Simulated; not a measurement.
# ISr2N, a composed functional: a self-consistent calculation at fixed positions

Program: an electronic-structure code (development build), plane waves with its own PAW datasets. The cell matches entry 1528373 of the Crystallography Open Database, at 1.037 times its volume per atom.

## Input

Lengths are in Å, energies in eV and positions fractional. Keys for the starting density, mixing and convergence are left out.

```yaml
crystal:
  lattice:
    - [2.029431, 3.515075, 0.0]
    - [-2.029431, 3.515075, 0.0]
    - [-2.029431, 1.171688, 7.797896]
  atoms:
    - { symbol: I, position: [0.0, 0.0, 0.0] }
    - { symbol: Sr, position: [0.2764, 0.4472, 0.8292] }
    - { symbol: Sr, position: [0.7236, 0.5528, 0.1708] }
    - { symbol: "N", position: [0.5, 0.0, 0.5] }
kpoints:
  mp_grid: { grid: [5, 5, 3], shift: [0.0, 0.0, 0.0] }
magnetization:
  spin_polarized: false
scf:
  occupations: { method: fermi_dirac }
  lower_state_search: "off"
hamiltonian:
  pseudopotentials: { kind: paw }
  xc:
    exchange: { pbe: { weight: 1.0, kappa: 1.092, mu: 0.2228 } }
    correlation: pbe
basis:
  ecutwfc: 420
```

## Result

- Free energy: -14998.9418 eV per cell, -3749.7355 eV per atom (its zero depends on the PAW datasets)
- Energy extrapolated to zero smearing: -14998.8493 eV per cell
- Valence electrons: 42
- k-points at the start of the run: 24
- Spin: not polarised

Electrons near each atom are the smooth valence density's integral over a sphere (radii in Å: I 1.40, Sr 1.40, N 1.02). The spheres may overlap, only waves up to 11 Å⁻¹ are summed, and the values aren't ionic charges.

| Atom | Electrons |
|---|---|
| I 1 | 15.68 |
| Sr 2 | 8.41 |
| Sr 3 | 8.41 |
| N 4 | 4.22 |

Long-wave Fourier components of the smooth valence density, as its integral over the cell times exp(-iG·r), in electrons:

| h k l | d, Å | Re | Im |
|---|---|---|---|
| 0 0 1 | 7.798 | 18.9 | 0.00 |
| 0 0 2 | 3.899 | 9.94 | 0.00 |
| 1 0 0 | 3.476 | 5.70 | 0.00 |
| 0 1 1 | 3.476 | 5.70 | 0.00 |
| 1 1 0 | 3.476 | 5.70 | 0.00 |
| 0 1 0 | 3.366 | 4.79 | 0.00 |
| 1 0 -1 | 3.366 | 4.79 | 0.00 |
| 1 1 1 | 3.366 | 4.79 | 0.00 |
| 1 0 1 | 3.013 | 20.8 | 0.00 |
| 1 1 -1 | 3.013 | 20.8 | 0.00 |
| 0 1 2 | 3.013 | 20.8 | 0.00 |
| 1 0 -2 | 2.810 | 0.19 | 0.00 |
| 0 1 -1 | 2.810 | 0.19 | 0.00 |
| 1 1 2 | 2.810 | 0.19 | 0.00 |

This state isn't known to be the ground state.
